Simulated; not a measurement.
# Dy2Ni4, PBE: a self-consistent calculation at fixed positions

Program: an electronic-structure code (development build), plane waves with its own PAW datasets. The cell matches entry 1525323 of the Crystallography Open Database, at 0.990 times its volume per atom.

## Input

Lengths are in Å, energies in eV and positions fractional. Keys for the starting density, mixing and convergence are left out.

```yaml
crystal:
  lattice:
    - [0.0, 3.55691347, 3.55691347]
    - [3.55691347, 0.0, 3.55691347]
    - [3.55691347, 3.55691347, 0.0]
  atoms:
    - { symbol: Dy, position: [0.0, 0.0, 0.0] }
    - { symbol: Dy, position: [0.25, 0.25, 0.25] }
    - { symbol: Ni, position: [0.625, 0.625, 0.625] }
    - { symbol: Ni, position: [0.125, 0.625, 0.625] }
    - { symbol: Ni, position: [0.625, 0.625, 0.125] }
    - { symbol: Ni, position: [0.625, 0.125, 0.625] }
  symmetry: { detect: false, time_reversal: true }
kpoints:
  mp_grid: { grid: [5, 5, 5], shift: [0.0, 0.0, 0.0] }
magnetization:
  spin_polarized: true
scf:
  occupations: { method: fermi_dirac, width: 0.0888 }
  lower_state_search: "off"
hamiltonian:
  pseudopotentials: { kind: paw }
  xc: pbe
basis:
  ecutwfc: 420
```

## Result

- Free energy: -44572.0869 eV per cell, -7428.6811 eV per atom (its zero depends on the PAW datasets)
- Energy extrapolated to zero smearing: -44571.9182 eV per cell
- Valence electrons: 112
- k-points at the start of the run: 63
- Spin: collinear
- Total spin moment of the cell: about 9.7 μB

Electrons near each atom are the smooth valence density's integral over a sphere (radii in Å: Dy 1.40, Ni 1.38). The spheres may overlap, only waves up to 11 Å⁻¹ are summed, and the values aren't ionic charges. The spin moments are the program's own, from other spheres that don't overlap.

| Atom | Electrons | Spin moment, μB |
|---|---|---|
| Dy 1 | 18.01 | 4.70 |
| Dy 2 | 18.01 | 4.70 |
| Ni 3 | 17.85 | 0.06 |
| Ni 4 | 17.85 | 0.06 |
| Ni 5 | 17.85 | 0.07 |
| Ni 6 | 17.85 | 0.07 |

Long-wave Fourier components of the smooth valence density, as its integral over the cell times exp(-iG·r), in electrons:

| h k l | d, Å | Re | Im |
|---|---|---|---|
| 0 0 1 | 4.107 | -6.60 | 6.61 |
| 0 1 0 | 4.107 | -6.61 | 6.60 |
| 1 0 0 | 4.107 | -6.60 | 6.60 |
| 1 1 1 | 4.107 | -6.60 | -6.60 |
| 0 1 -1 | 2.515 | 21.8 | 0.00 |
| 1 0 -1 | 2.515 | 21.8 | 0.00 |
| 1 1 2 | 2.515 | 21.8 | 0.00 |
| 1 -1 0 | 2.515 | 21.8 | 0.00 |
| 1 2 1 | 2.515 | 21.8 | 0.00 |
| 2 1 1 | 2.515 | 21.8 | 0.00 |
| 0 1 2 | 2.145 | 24.9 | 24.9 |
| 0 2 1 | 2.145 | 24.9 | 24.9 |
| 1 0 2 | 2.145 | 25.0 | 24.9 |
| 1 1 -1 | 2.145 | 25.0 | -24.9 |

This state isn't known to be the ground state. An open f shell has many self-consistent states, and a run often ends in a higher one.
